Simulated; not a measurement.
# Br6Ir2, PBE: a self-consistent calculation at fixed positions

Program: an electronic-structure code (development build), plane waves with its own PAW datasets. The cell is a known structure type with other elements put in, then strained and with its atoms displaced. It was generated, and needn't be a real material.

## Input

Lengths are in Å, energies in eV and positions fractional. Keys for the starting density, mixing and convergence are left out.

```yaml
crystal:
  lattice:
    - [3.414923, 5.791848, 0.005947]
    - [-3.301646, 5.726448, 0.01133]
    - [-0.004857, 0.009002, 5.870305]
  atoms:
    - { symbol: Br, position: [0.316572, 0.673674, 0.250815] }
    - { symbol: Br, position: [0.317443, 0.982517, 0.737253] }
    - { symbol: Br, position: [0.057455, 0.292254, 0.245876] }
    - { symbol: Br, position: [0.681263, 0.287513, 0.746076] }
    - { symbol: Br, position: [0.66417, 0.035567, 0.278835] }
    - { symbol: Br, position: [0.966244, 0.685644, 0.759687] }
    - { symbol: Ir, position: [0.03529, 0.986561, 0.980636] }
    - { symbol: Ir, position: [0.008264, 0.953911, 0.488982] }
kpoints:
  mp_grid: { grid: [3, 3, 3], shift: [0.0, 0.5, 0.0] }
magnetization:
  spin_polarized: false
scf:
  occupations: { method: fermi_dirac }
  lower_state_search: "off"
hamiltonian:
  pseudopotentials: { kind: paw }
  xc: pbe
basis:
  ecutwfc: 420
```

## Result

- Free energy: -40570.0173 eV per cell, -5071.2522 eV per atom (its zero depends on the PAW datasets)
- Energy extrapolated to zero smearing: -40569.9629 eV per cell
- Valence electrons: 76
- k-points at the start of the run: 14
- Spin: not polarised

Electrons near each atom are the smooth valence density's integral over a sphere (radii in Å: Br 1.40, Ir 1.40). The spheres may overlap, only waves up to 11 Å⁻¹ are summed, and the values aren't ionic charges.

| Atom | Electrons |
|---|---|
| Br 1 | 6.12 |
| Br 2 | 6.16 |
| Br 3 | 5.99 |
| Br 4 | 6.02 |
| Br 5 | 6.08 |
| Br 6 | 6.07 |
| Ir 7 | 15.84 |
| Ir 8 | 15.89 |

Long-wave Fourier components of the smooth valence density, as the integral over the cell of the density times exp(-iG·r), in electrons:

| h k l | d, Å | Re | Im |
|---|---|---|---|
| 0 0 1 | 5.870 | -1.19 | 0.79 |
| 1 0 0 | 5.851 | 29.5 | -4.97 |
| 1 1 0 | 5.758 | 29.3 | 2.83 |
| 0 1 0 | 5.753 | 31.6 | 3.97 |
| 1 0 1 | 4.144 | -1.79 | -1.38 |
| 1 0 -1 | 4.144 | 3.00 | -3.66 |
| 1 1 1 | 4.117 | 1.11 | -4.25 |
| 0 1 1 | 4.115 | -2.15 | -0.95 |
| 1 1 -1 | 4.104 | -0.77 | -5.61 |
| 0 1 -1 | 4.103 | 0.60 | -3.37 |
| 2 1 0 | 3.361 | 7.84 | -2.11 |
| 1 -1 0 | 3.358 | 11.5 | -6.78 |
| 1 2 0 | 3.305 | 13.5 | 4.22 |
| 0 0 2 | 2.935 | 2.89 | 4.33 |

This state isn't known to be the ground state.
